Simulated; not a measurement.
# Tm2Cs2Se6Zn2, r2SCAN: a self-consistent calculation at fixed positions

Program: an electronic-structure code (development build), plane waves with its own PAW datasets. The cell is disordered. It was generated, and needn't be a real material.

## Input

Lengths are in Å, energies in eV and positions fractional. Keys for the starting density, mixing and convergence are left out.

```yaml
crystal:
  lattice:
    - [8.056778, -0.398689, 0.968628]
    - [-1.150601, 7.212378, -0.178827]
    - [0.923098, -0.42607, 7.012998]
  atoms:
    - { symbol: Tm, position: [0.044099, 0.045437, 0.164783] }
    - { symbol: Tm, position: [0.436162, 0.361369, 0.161787] }
    - { symbol: Cs, position: [0.569169, 0.020361, 0.446418] }
    - { symbol: Cs, position: [0.71271, 0.775357, 0.869773] }
    - { symbol: Se, position: [0.054909, 0.551718, 0.676799] }
    - { symbol: Se, position: [0.883664, 0.646643, 0.373191] }
    - { symbol: Se, position: [0.230629, 0.683818, 0.335065] }
    - { symbol: Se, position: [0.883623, 0.257214, 0.89711] }
    - { symbol: Se, position: [0.15714, 0.92725, 0.727806] }
    - { symbol: Se, position: [0.12392, 0.217475, 0.555082] }
    - { symbol: Zn, position: [0.353058, 0.414374, 0.756217] }
    - { symbol: Zn, position: [0.203027, 0.692995, 0.971158] }
kpoints:
  mp_grid: { grid: [3, 3, 3], shift: [0.0, 0.5, 0.0] }
magnetization:
  spin_polarized: false
scf:
  occupations: { method: fermi_dirac }
  lower_state_search: standard
hamiltonian:
  pseudopotentials: { kind: paw }
  xc: r2scan
basis:
  ecutwfc: 500
```

## Result

- Free energy: -76739.2927 eV per cell, -6394.9411 eV per atom (its zero depends on the PAW datasets)
- Energy extrapolated to zero smearing: -76738.9186 eV per cell
- Valence electrons: 184
- k-points at the start of the run: 14
- Spin: not polarised

Electrons near each atom are the smooth valence density's integral over a sphere (radii in Å: Tm 1.40, Cs 1.40, Se 1.40, Zn 1.40). The spheres may overlap, only waves up to 11 Å⁻¹ are summed, and the values aren't ionic charges.

| Atom | Electrons |
|---|---|
| Tm 1 | 20.77 |
| Tm 2 | 20.75 |
| Cs 3 | 6.68 |
| Cs 4 | 6.69 |
| Se 5 | 14.95 |
| Se 6 | 14.85 |
| Se 7 | 14.96 |
| Se 8 | 14.93 |
| Se 9 | 15.00 |
| Se 10 | 15.00 |
| Zn 11 | 11.00 |
| Zn 12 | 11.07 |

Long-wave Fourier components of the smooth valence density, as its integral over the cell times exp(-iG·r), in electrons:

| h k l | d, Å | Re | Im |
|---|---|---|---|
| 1 0 0 | 7.725 | 46.3 | -46.4 |
| 0 1 0 | 7.136 | -12.0 | -3.77 |
| 0 0 1 | 6.851 | 2.65 | -1.42 |
| 1 0 1 | 5.853 | -5.35 | 20.2 |
| 1 -1 0 | 5.817 | 14.2 | -5.91 |
| 0 1 -1 | 5.084 | 0.30 | -7.99 |
| 1 -1 1 | 5.017 | -2.72 | -13.7 |
| 0 1 1 | 4.811 | 7.42 | -16.0 |
| 1 1 0 | 4.809 | 21.7 | 15.9 |
| 1 0 -1 | 4.616 | -12.5 | -8.30 |
| 1 1 1 | 4.155 | 51.6 | -11.0 |
| 1 -1 -1 | 4.016 | 22.2 | 25.0 |
| 2 0 0 | 3.863 | 11.0 | -7.62 |
| 2 0 1 | 3.764 | 20.0 | 1.32 |

This state isn't known to be the ground state.
